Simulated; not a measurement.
# HoInAg2, PBE: a self-consistent calculation at fixed positions

Program: an electronic-structure code (development build), plane waves with its own PAW datasets. The cell is strained, with displaced atoms. It was generated, and needn't be a real material.

## Input

Lengths are in Å, energies in eV and positions fractional. Keys for the starting density, mixing and convergence are left out.

```yaml
crystal:
  lattice:
    - [0.060122, 3.614755, 3.526864]
    - [3.463517, 0.094489, 3.492498]
    - [3.410168, 3.527039, 0.147838]
  atoms:
    - { symbol: Ho, position: [0.99242, 0.992131, 0.983098] }
    - { symbol: In, position: [0.537347, 0.436148, 0.430525] }
    - { symbol: Ag, position: [0.214229, 0.302234, 0.275977] }
    - { symbol: Ag, position: [0.704086, 0.781383, 0.797952] }
kpoints:
  mp_grid: { grid: [5, 5, 5], shift: [0.0, 0.5, 0.5] }
magnetization:
  spin_polarized: false
scf:
  occupations: { method: fermi_dirac }
  lower_state_search: "off"
hamiltonian:
  pseudopotentials: { kind: paw }
  xc: pbe
basis:
  ecutwfc: 420
```

## Result

- Free energy: -32095.9749 eV per cell, -8023.9937 eV per atom (its zero depends on the PAW datasets)
- Energy extrapolated to zero smearing: -32095.6077 eV per cell
- Valence electrons: 72
- k-points at the start of the run: 63
- Spin: not polarised

Electrons near each atom are the smooth valence density's integral over a sphere (radii in Å: Ho 1.40, In 1.40, Ag 1.40). The spheres may overlap, only waves up to 11 Å⁻¹ are summed, and the values aren't ionic charges.

| Atom | Electrons |
|---|---|
| Ho 1 | 19.07 |
| In 2 | 11.69 |
| Ag 3 | 18.23 |
| Ag 4 | 18.27 |

Long-wave Fourier components of the smooth valence density, as its integral over the cell times exp(-iG·r), in electrons:

| h k l | d, Å | Re | Im |
|---|---|---|---|
| 1 1 1 | 4.104 | 8.87 | -2.32 |
| 1 0 0 | 4.008 | 5.95 | 2.70 |
| 0 1 0 | 3.961 | 5.45 | -2.34 |
| 0 0 1 | 3.877 | 9.32 | -2.67 |
| 1 0 1 | 3.520 | -4.74 | 3.35 |
| 1 1 0 | 3.431 | -4.45 | 2.99 |
| 0 1 1 | 3.405 | -4.01 | 21.6 |
| 2 1 1 | 2.524 | 39.2 | 5.62 |
| 1 2 1 | 2.458 | 33.1 | -2.08 |
| 1 1 2 | 2.448 | 32.9 | -0.80 |
| 1 -1 0 | 2.447 | 34.8 | 6.83 |
| 0 1 -1 | 2.395 | 37.8 | -1.47 |
| 1 0 -1 | 2.378 | 33.9 | 5.26 |
| 2 1 2 | 2.150 | 6.18 | -0.21 |

This state isn't known to be the ground state.
